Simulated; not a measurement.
# Co2, PBE with spin-orbit coupling: a self-consistent calculation at fixed positions

Program: an electronic-structure code (development build), plane waves with its own PAW datasets. The cell is a known structure type with other elements put in, at an estimated volume. It was generated, and needn't be a real material.

## Input

Lengths are in Å, energies in eV and positions fractional. Keys for the starting density, mixing and convergence are left out.

```yaml
crystal:
  lattice:
    - [2.51454159, 0.0, 0.0]
    - [-1.25727079, 2.17765689, 0.0]
    - [0.0, 0.0, 4.07355737]
  atoms:
    - { symbol: Co, position: [0.333333333, 0.666666667, 0.25], spin: 1.94, spin_axis: [0.0, 0.0, 1.0] }
    - { symbol: Co, position: [0.666666667, 0.333333333, 0.75], spin: 1.94, spin_axis: [0.86603, 0.0, -0.5] }
kpoints:
  mp_grid: { grid: [8, 8, 5], shift: [0.0, 0.0, 0.0] }
magnetization:
  noncollinear: true
  spin_orbit: true
scf:
  occupations: { method: fermi_dirac }
hamiltonian:
  pseudopotentials: { kind: paw_fr }
  xc: pbe
basis:
  ecutwfc: 420
```

## Result

The moments were held by a constraint that the input above leaves out: spin_locking {"lock_directions": true}.

- Free energy: -10252.4704 eV per cell, -5126.2352 eV per atom (its zero depends on the PAW datasets)
- Energy extrapolated to zero smearing: -10252.4004 eV per cell
- Valence electrons: 34
- k-points at the start of the run: 180
- Spin: spinor wavefunctions
- Total spin moment of the cell: about (1.1, 0.0, 0.6) μB

Electrons near each atom are the smooth valence density's integral over a sphere (radii in Å: Co 1.39). The spheres may overlap, only waves up to 11 Å⁻¹ are summed, and the values aren't ionic charges. The spin moments are the program's own, under a smooth weight round each atom that overlaps its neighbours', so an atom can show some of a neighbour's spin and they needn't add up to the total.

| Atom | Electrons | Spin moment (x, y, z), μB |
|---|---|---|
| Co 1 | 17.03 | 0.01, 0.00, 1.27 |
| Co 2 | 17.03 | 1.10, 0.00, -0.63 |

Long-wave Fourier components of the smooth valence density, as its integral over the cell times exp(-iG·r), in electrons:

| h k l | d, Å | Re | Im |
|---|---|---|---|
| 1 0 0 | 2.178 | -10.2 | 0.00 |
| 1 -1 0 | 2.178 | -10.2 | 0.00 |
| 0 1 0 | 2.178 | -10.2 | 0.00 |
| 0 0 2 | 2.037 | -19.4 | 0.00 |
| 1 0 1 | 1.921 | -15.9 | 0.00 |
| 1 0 -1 | 1.921 | 15.9 | 0.00 |
| 1 -1 1 | 1.921 | 15.9 | 0.00 |
| 1 -1 -1 | 1.921 | -15.9 | 0.00 |
| 0 1 1 | 1.921 | 15.9 | 0.00 |
| 0 1 -1 | 1.921 | -15.9 | 0.00 |
| 1 0 2 | 1.488 | 7.01 | 0.00 |
| 1 0 -2 | 1.488 | 7.01 | 0.00 |
| 1 -1 2 | 1.488 | 7.01 | 0.00 |
| 1 -1 -2 | 1.488 | 7.01 | 0.00 |
